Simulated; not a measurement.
# SrPdBi3, r2SCAN: a self-consistent calculation at fixed positions

Program: an electronic-structure code (development build), plane waves with its own PAW datasets. The cell is a known structure type with other elements put in, then strained and with its atoms displaced. It was generated, and needn't be a real material.

## Input

Lengths are in Å, energies in eV and positions fractional. Keys for the starting density, mixing and convergence are left out.

```yaml
crystal:
  lattice:
    - [-0.009966, 5.023275, 0.010951]
    - [5.007912, -0.009966, -0.003324]
    - [2.50287, 2.493817, -5.912049]
  atoms:
    - { symbol: Sr, position: [0.011848, 0.006472, 0.013975] }
    - { symbol: Pd, position: [0.577796, 0.639076, 0.726017] }
    - { symbol: Bi, position: [0.770777, 0.276819, 0.492657] }
    - { symbol: Bi, position: [0.264569, 0.74734, 0.498145] }
    - { symbol: Bi, position: [0.432557, 0.392497, 0.175031] }
kpoints:
  mp_grid: { grid: [4, 4, 3], shift: [0.0, 0.0, 0.0] }
magnetization:
  spin_polarized: false
scf:
  occupations: { method: fermi_dirac }
  lower_state_search: "off"
hamiltonian:
  pseudopotentials: { kind: paw }
  xc: r2scan
basis:
  ecutwfc: 500
```

## Result

- Free energy: -47775.6475 eV per cell, -9555.1295 eV per atom (its zero depends on the PAW datasets)
- Energy extrapolated to zero smearing: -47775.6053 eV per cell
- Valence electrons: 73
- k-points at the start of the run: 26
- Spin: not polarised

Electrons near each atom are the smooth valence density's integral over a sphere (radii in Å: Sr 1.40, Pd 1.40, Bi 1.40). The spheres may overlap, only waves up to 11 Å⁻¹ are summed, and the values aren't ionic charges.

| Atom | Electrons |
|---|---|
| Sr 1 | 7.94 |
| Pd 2 | 17.38 |
| Bi 3 | 12.87 |
| Bi 4 | 12.92 |
| Bi 5 | 12.96 |

Long-wave Fourier components of the smooth valence density, as its integral over the cell times exp(-iG·r), in electrons:

| h k l | d, Å | Re | Im |
|---|---|---|---|
| 0 0 1 | 5.916 | -13.9 | 3.36 |
| 1 0 0 | 4.631 | -16.3 | 1.85 |
| 1 0 1 | 4.617 | -7.11 | -8.20 |
| 0 1 1 | 4.614 | -11.7 | -7.52 |
| 0 1 0 | 4.610 | -13.6 | 4.34 |
| 1 -1 0 | 3.554 | 8.05 | 3.11 |
| 1 1 1 | 3.539 | 8.60 | 6.44 |
| 1 0 -1 | 3.109 | 10.9 | 1.56 |
| 0 1 2 | 3.100 | 13.4 | 0.69 |
| 0 1 -1 | 3.096 | 18.4 | -1.79 |
| 1 0 2 | 3.095 | 17.8 | 4.65 |
| 1 -1 -1 | 3.052 | 28.7 | -6.27 |
| 1 -1 1 | 3.041 | 16.2 | 1.69 |
| 1 1 0 | 3.040 | 26.3 | -7.89 |

This state isn't known to be the ground state.
